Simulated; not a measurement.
# Rb2Br6W, RPBE: a self-consistent calculation at fixed positions

Program: an electronic-structure code (development build), plane waves with its own PAW datasets. The cell is strained, with displaced atoms. It was generated, and needn't be a real material.

## Input

Lengths are in Å, energies in eV and positions fractional. Keys for the starting density, mixing and convergence are left out.

```yaml
crystal:
  lattice:
    - [-0.002493, 5.344713, 5.380937]
    - [5.110682, 0.226997, 5.151447]
    - [5.146191, 5.150732, 0.191489]
  atoms:
    - { symbol: Rb, position: [0.260002, 0.245422, 0.264638] }
    - { symbol: Rb, position: [0.767994, 0.748073, 0.745464] }
    - { symbol: Br, position: [0.760331, 0.247434, 0.241276] }
    - { symbol: Br, position: [0.249147, 0.748875, 0.255805] }
    - { symbol: Br, position: [0.242989, 0.762795, 0.752842] }
    - { symbol: Br, position: [0.762397, 0.236156, 0.777114] }
    - { symbol: Br, position: [0.253621, 0.221552, 0.762975] }
    - { symbol: Br, position: [0.762679, 0.771219, 0.222926] }
    - { symbol: W, position: [0.999551, 0.01007, 0.994532] }
kpoints:
  mp_grid: { grid: [3, 3, 3], shift: [0.0, 0.0, 0.5] }
magnetization:
  spin_polarized: false
scf:
  occupations: { method: fermi_dirac }
  lower_state_search: "off"
hamiltonian:
  pseudopotentials: { kind: paw }
  xc: rpbe
basis:
  ecutwfc: 420
```

## Result

- Free energy: -33690.8273 eV per cell, -3743.4253 eV per atom (its zero depends on the PAW datasets)
- Energy extrapolated to zero smearing: -33690.6881 eV per cell
- Valence electrons: 74
- k-points at the start of the run: 14
- Spin: not polarised

Electrons near each atom are the smooth valence density's integral over a sphere (radii in Å: Rb 1.40, Br 1.40, W 1.40). The spheres may overlap, only waves up to 11 Å⁻¹ are summed, and the values aren't ionic charges.

| Atom | Electrons |
|---|---|
| Rb 1 | 7.46 |
| Rb 2 | 7.46 |
| Br 3 | 6.19 |
| Br 4 | 6.14 |
| Br 5 | 6.18 |
| Br 6 | 6.27 |
| Br 7 | 6.22 |
| Br 8 | 6.21 |
| W 9 | 12.53 |

Long-wave Fourier components of the smooth valence density, as its integral over the cell times exp(-iG·r), in electrons:

| h k l | d, Å | Re | Im |
|---|---|---|---|
| 1 0 0 | 6.100 | 13.4 | -0.10 |
| 1 1 1 | 6.097 | 13.8 | -0.45 |
| 0 0 1 | 5.803 | 13.1 | 0.34 |
| 0 1 0 | 5.749 | 14.2 | -0.58 |
| 1 1 0 | 5.157 | 8.37 | 0.18 |
| 0 1 1 | 5.130 | 8.12 | 0.08 |
| 1 0 1 | 5.121 | 8.33 | 3.44 |
| 2 1 1 | 3.792 | 11.5 | -1.15 |
| 1 0 -1 | 3.651 | 11.3 | 0.61 |
| 1 1 2 | 3.637 | 11.3 | 0.74 |
| 1 2 1 | 3.623 | 11.3 | -1.80 |
| 1 -1 0 | 3.612 | 11.1 | -0.60 |
| 0 1 -1 | 3.494 | 11.2 | -1.64 |
| 2 1 0 | 3.183 | 6.54 | -0.28 |

This state isn't known to be the ground state.
